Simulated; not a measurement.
# Pd3Na3Pb3, r2SCAN: a self-consistent calculation at fixed positions

Program: an electronic-structure code (development build), plane waves with its own PAW datasets. The cell is a known structure type with other elements put in, at an estimated volume. It was generated, and needn't be a real material.

## Input

Lengths are in Å, energies in eV and positions fractional. Keys for the starting density, mixing and convergence are left out.

```yaml
crystal:
  lattice:
    - [7.689052, 0.0, 0.0]
    - [-3.844526, 6.658915, 0.0]
    - [0.0, 0.0, 3.805811]
  atoms:
    - { symbol: Pd, position: [0.3333, 0.6667, 0.0] }
    - { symbol: Pd, position: [0.6667, 0.3333, 0.0] }
    - { symbol: Na, position: [0.605, 0.0, 0.5] }
    - { symbol: Na, position: [0.395, 0.395, 0.5] }
    - { symbol: Na, position: [0.0, 0.605, 0.5] }
    - { symbol: Pb, position: [0.26, 0.0, 0.0] }
    - { symbol: Pb, position: [0.74, 0.74, 0.0] }
    - { symbol: Pb, position: [0.0, 0.26, 0.0] }
    - { symbol: Pd, position: [0.0, 0.0, 0.5] }
kpoints:
  mp_grid: { grid: [3, 3, 5], shift: [0.0, 0.0, 0.0] }
magnetization:
  spin_polarized: false
scf:
  occupations: { method: fermi_dirac, width: 0.0907 }
  lower_state_search: "off"
hamiltonian:
  pseudopotentials: { kind: paw }
  xc: r2scan
basis:
  ecutwfc: 500
```

## Result

- Free energy: -61187.8627 eV per cell, -6798.6514 eV per atom (its zero depends on the PAW datasets)
- Energy extrapolated to zero smearing: -61187.8216 eV per cell
- Valence electrons: 123
- k-points at the start of the run: 12
- Spin: not polarised

Electrons near each atom are the smooth valence density's integral over a sphere (radii in Å: Pd 1.40, Na 1.40, Pb 1.40). The spheres may overlap, only waves up to 11 Å⁻¹ are summed, and the values aren't ionic charges.

| Atom | Electrons |
|---|---|
| Pd 1 | 17.22 |
| Pd 2 | 17.22 |
| Na 3 | 8.36 |
| Na 4 | 8.36 |
| Na 5 | 8.36 |
| Pb 6 | 12.11 |
| Pb 7 | 12.11 |
| Pb 8 | 12.11 |
| Pd 9 | 17.48 |

Long-wave Fourier components of the smooth valence density, as its integral over the cell times exp(-iG·r), in electrons:

| h k l | d, Å | Re | Im |
|---|---|---|---|
| 1 0 0 | 6.659 | 5.72 | 0.00 |
| 0 1 0 | 6.659 | 5.72 | 0.00 |
| 1 -1 0 | 6.659 | 5.70 | 0.00 |
| 1 1 0 | 3.845 | 21.2 | -3.79 |
| 2 -1 0 | 3.845 | 21.2 | 3.79 |
| 1 -2 0 | 3.845 | 21.2 | -3.79 |
| 0 0 1 | 3.806 | 19.5 | 0.00 |
| 2 0 0 | 3.329 | 2.10 | 0.00 |
| 0 2 0 | 3.329 | 2.10 | 0.00 |
| 2 -2 0 | 3.329 | 2.13 | 0.00 |
| 1 0 1 | 3.304 | -14.0 | 0.00 |
| 1 0 -1 | 3.304 | -14.0 | 0.00 |
| 0 1 1 | 3.304 | -14.0 | 0.00 |
| 0 1 -1 | 3.304 | -14.0 | 0.00 |

This state isn't known to be the ground state.
